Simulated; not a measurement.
# LiCoF6, PBE: a self-consistent calculation at fixed positions

Program: an electronic-structure code (development build), plane waves with its own PAW datasets. The cell is a known structure type with other elements put in, then strained and with its atoms displaced. It was generated, and needn't be a real material.

## Input

Lengths are in Å, energies in eV and positions fractional. Keys for the starting density, mixing and convergence are left out.

```yaml
crystal:
  lattice:
    - [2.441568, 4.092772, -0.01767]
    - [-2.619331, 4.195404, -0.129761]
    - [-2.45949, 1.356293, 4.416163]
  atoms:
    - { symbol: Li, position: [0.479609, 0.968274, 0.495917] }
    - { symbol: Co, position: [0.02832, 0.963164, 0.001555] }
    - { symbol: F, position: [0.234303, 0.115997, 0.798771] }
    - { symbol: F, position: [0.62616, 0.479678, 0.842694] }
    - { symbol: F, position: [0.873747, 0.877268, 0.776777] }
    - { symbol: F, position: [0.754855, 0.928567, 0.258083] }
    - { symbol: F, position: [0.436473, 0.548197, 0.229136] }
    - { symbol: F, position: [0.121998, 0.091684, 0.281228] }
kpoints:
  mp_grid: { grid: [5, 5, 4], shift: [0.0, 0.0, 0.5] }
magnetization:
  spin_polarized: false
scf:
  occupations: { method: gaussian, width: 0.179 }
  lower_state_search: "off"
hamiltonian:
  pseudopotentials: { kind: paw }
  xc: pbe
basis:
  ecutwfc: 420
```

## Result

- Free energy: -10176.4911 eV per cell, -1272.0614 eV per atom (its zero depends on the PAW datasets)
- Energy extrapolated to zero smearing: -10176.3760 eV per cell
- Valence electrons: 62
- k-points at the start of the run: 50
- Spin: not polarised

Electrons near each atom are the smooth valence density's integral over a sphere (radii in Å: Li 1.40, Co 1.39, F 0.96). The spheres may overlap, only waves up to 11 Å⁻¹ are summed, and the values aren't ionic charges.

| Atom | Electrons |
|---|---|
| Li 1 | 4.05 |
| Co 2 | 18.56 |
| F 3 | 6.72 |
| F 4 | 6.54 |
| F 5 | 6.68 |
| F 6 | 6.61 |
| F 7 | 6.54 |
| F 8 | 6.64 |

Long-wave Fourier components of the smooth valence density, as its integral over the cell times exp(-iG·r), in electrons:

| h k l | d, Å | Re | Im |
|---|---|---|---|
| 0 0 1 | 4.492 | 17.7 | -1.52 |
| 0 1 1 | 4.111 | 9.63 | 1.06 |
| 1 0 0 | 4.065 | 11.0 | -0.59 |
| 1 1 0 | 3.995 | 17.9 | -2.37 |
| 0 1 0 | 3.777 | 22.5 | 4.04 |
| 1 0 -1 | 3.557 | 14.4 | -2.71 |
| 1 1 1 | 3.476 | 18.9 | -4.22 |
| 1 0 1 | 2.662 | 8.32 | 1.25 |
| 1 1 -1 | 2.657 | 13.1 | 3.41 |
| 0 1 2 | 2.604 | 7.08 | 3.60 |
| 1 -1 -1 | 2.527 | 2.16 | -7.31 |
| 1 2 1 | 2.465 | 2.87 | 5.11 |
| 2 1 0 | 2.382 | -6.41 | 1.61 |
| 0 1 -1 | 2.356 | 5.14 | 3.02 |

This state isn't known to be the ground state.
